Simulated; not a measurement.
# S8Al4Cu4, PBE: a self-consistent calculation at fixed positions

Program: an electronic-structure code (development build), plane waves with its own PAW datasets. The cell is strained, with displaced atoms. It was generated, and needn't be a real material.

## Input

Lengths are in Å, energies in eV and positions fractional. Keys for the starting density, mixing and convergence are left out.

```yaml
crystal:
  lattice:
    - [-2.504837, 8.034832, 5.090047]
    - [5.413956, 0.059037, 0.115808]
    - [2.622912, 2.644145, -4.977653]
  atoms:
    - { symbol: S, position: [0.186638, 0.374542, 0.955763] }
    - { symbol: S, position: [0.692475, 0.398793, 0.441733] }
    - { symbol: S, position: [0.299269, 0.126981, 0.556957] }
    - { symbol: S, position: [0.814831, 0.110226, 0.077189] }
    - { symbol: S, position: [0.451415, 0.881617, 0.184649] }
    - { symbol: S, position: [0.942188, 0.872239, 0.689217] }
    - { symbol: S, position: [0.062469, 0.594295, 0.337977] }
    - { symbol: S, position: [0.575005, 0.641209, 0.798054] }
    - { symbol: Al, position: [0.254215, 0.491981, 0.239957] }
    - { symbol: Al, position: [0.751948, 0.518125, 0.76083] }
    - { symbol: Al, position: [0.128403, 0.765674, 0.600009] }
    - { symbol: Al, position: [0.619583, 0.758964, 0.147449] }
    - { symbol: Cu, position: [0.998104, 0.004894, 0.996725] }
    - { symbol: Cu, position: [0.519281, 0.000183, 0.538648] }
    - { symbol: Cu, position: [0.394142, 0.249355, 0.917534] }
    - { symbol: Cu, position: [0.888441, 0.267705, 0.360675] }
kpoints:
  mp_grid: { grid: [2, 4, 3], shift: [0.5, 0.0, 0.0] }
magnetization:
  spin_polarized: false
scf:
  occupations: { method: fermi_dirac }
  lower_state_search: "off"
hamiltonian:
  pseudopotentials: { kind: paw }
  xc: pbe
basis:
  ecutwfc: 420
```

## Result

- Free energy: -35878.1201 eV per cell, -2242.3825 eV per atom (its zero depends on the PAW datasets)
- Energy extrapolated to zero smearing: -35878.1200 eV per cell
- Valence electrons: 136
- k-points at the start of the run: 12
- Spin: not polarised

Electrons near each atom are the smooth valence density's integral over a sphere (radii in Å: S 1.32, Al 1.40, Cu 1.40). The spheres may overlap, only waves up to 11 Å⁻¹ are summed, and the values aren't ionic charges.

| Atom | Electrons |
|---|---|
| S 1 | 5.57 |
| S 2 | 5.56 |
| S 3 | 5.54 |
| S 4 | 5.59 |
| S 5 | 5.70 |
| S 6 | 5.57 |
| S 7 | 5.67 |
| S 8 | 5.73 |
| Al 9 | 2.60 |
| Al 10 | 2.58 |
| Al 11 | 2.57 |
| Al 12 | 2.73 |
| Cu 13 | 18.76 |
| Cu 14 | 18.79 |
| Cu 15 | 18.71 |
| Cu 16 | 18.92 |

Long-wave Fourier components of the smooth valence density, as the integral over the cell of the density times exp(-iG·r), in electrons:

| h k l | d, Å | Re | Im |
|---|---|---|---|
| 1 0 0 | 9.524 | 0.38 | 3.47 |
| 0 0 1 | 5.650 | 3.27 | -0.98 |
| 1 0 -1 | 5.059 | -0.21 | 2.27 |
| 0 1 0 | 4.859 | 29.0 | -31.0 |
| 2 0 0 | 4.762 | 36.9 | 25.0 |
| 1 -1 0 | 4.687 | -0.50 | 2.09 |
| 1 -1 -1 | 4.686 | 30.2 | -27.6 |
| 1 0 1 | 4.681 | 22.7 | -34.6 |
| 0 1 1 | 4.681 | -2.90 | 1.08 |
| 1 1 0 | 4.041 | -3.17 | -0.14 |
| 2 -1 -1 | 3.850 | -1.00 | -0.97 |
| 1 1 1 | 3.840 | 0.27 | 3.86 |
| 2 0 -1 | 3.811 | -3.17 | 4.37 |
| 2 -1 0 | 3.760 | 0.11 | 1.90 |

This state isn't known to be the ground state.
